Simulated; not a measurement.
# Tb8Ta4, a composed functional: a self-consistent calculation at fixed positions

Program: an electronic-structure code (development build), plane waves with its own PAW datasets. The cell is a known structure type with other elements put in, at an estimated volume. It was generated, and needn't be a real material.

## Input

Lengths are in Å, energies in eV and positions fractional. Keys for the starting density, mixing and convergence are left out.

```yaml
crystal:
  lattice:
    - [6.03028253, 0.0, 0.0]
    - [-3.01514126, 5.22238373, 0.0]
    - [0.0, 0.0, 9.87129616]
  atoms:
    - { symbol: Tb, position: [0.833, 0.666, 0.25] }
    - { symbol: Tb, position: [0.167, 0.833, 0.75] }
    - { symbol: Tb, position: [0.334, 0.167, 0.25] }
    - { symbol: Tb, position: [0.167, 0.334, 0.75] }
    - { symbol: Tb, position: [0.833, 0.167, 0.25] }
    - { symbol: Tb, position: [0.666, 0.833, 0.75] }
    - { symbol: Ta, position: [0.3333, 0.6667, 0.063] }
    - { symbol: Ta, position: [0.6666, 0.3333, 0.563] }
    - { symbol: Ta, position: [0.3333, 0.6667, 0.437] }
    - { symbol: Ta, position: [0.6667, 0.3334, 0.937] }
    - { symbol: Tb, position: [0.0, 0.0, 0.0] }
    - { symbol: Tb, position: [0.0, 0.0, 0.5] }
kpoints:
  mp_grid: { grid: [4, 4, 2], shift: [0.0, 0.0, 0.0] }
magnetization:
  spin_polarized: false
scf:
  occupations: { method: fermi_dirac, width: 0.0249 }
  lower_state_search: "off"
hamiltonian:
  pseudopotentials: { kind: paw }
  xc: { exchange: pbe, correlation: none }
basis:
  ecutwfc: 420
```

## Result

- Free energy: -117930.2617 eV per cell, -9827.5218 eV per atom (its zero depends on the PAW datasets)
- Energy extrapolated to zero smearing: -117930.1443 eV per cell
- Valence electrons: 204
- k-points at the start of the run: 14
- Spin: not polarised

Electrons near each atom are the smooth valence density's integral over a sphere (radii in Å: Tb 1.40, Ta 1.40). The spheres may overlap, only waves up to 11 Å⁻¹ are summed, and the values aren't ionic charges.

| Atom | Electrons |
|---|---|
| Tb 1 | 17.12 |
| Tb 2 | 17.12 |
| Tb 3 | 17.12 |
| Tb 4 | 17.12 |
| Tb 5 | 17.12 |
| Tb 6 | 17.12 |
| Ta 7 | 10.73 |
| Ta 8 | 10.73 |
| Ta 9 | 10.73 |
| Ta 10 | 10.73 |
| Tb 11 | 17.13 |
| Tb 12 | 17.13 |

Long-wave Fourier components of the smooth valence density, as its integral over the cell times exp(-iG·r), in electrons:

| h k l | d, Å | Re | Im |
|---|---|---|---|
| 1 0 0 | 5.222 | 26.7 | 0.00 |
| 0 1 0 | 5.222 | 26.7 | 0.00 |
| 1 -1 0 | 5.222 | 26.7 | -0.01 |
| 0 0 2 | 4.936 | -34.0 | 0.00 |
| 1 0 1 | 4.616 | 13.5 | 0.00 |
| 1 0 -1 | 4.616 | -13.5 | 0.00 |
| 0 1 1 | 4.616 | -13.5 | 0.00 |
| 0 1 -1 | 4.616 | 13.5 | 0.00 |
| 1 -1 1 | 4.616 | -13.5 | 0.00 |
| 1 -1 -1 | 4.616 | 13.5 | 0.00 |
| 1 0 2 | 3.587 | 2.30 | 0.00 |
| 1 0 -2 | 3.587 | 2.30 | 0.00 |
| 0 1 2 | 3.587 | 2.30 | 0.00 |
| 0 1 -2 | 3.587 | 2.30 | 0.00 |

A later search on this cell and these settings reached a lower state, so the state above isn't the ground state.
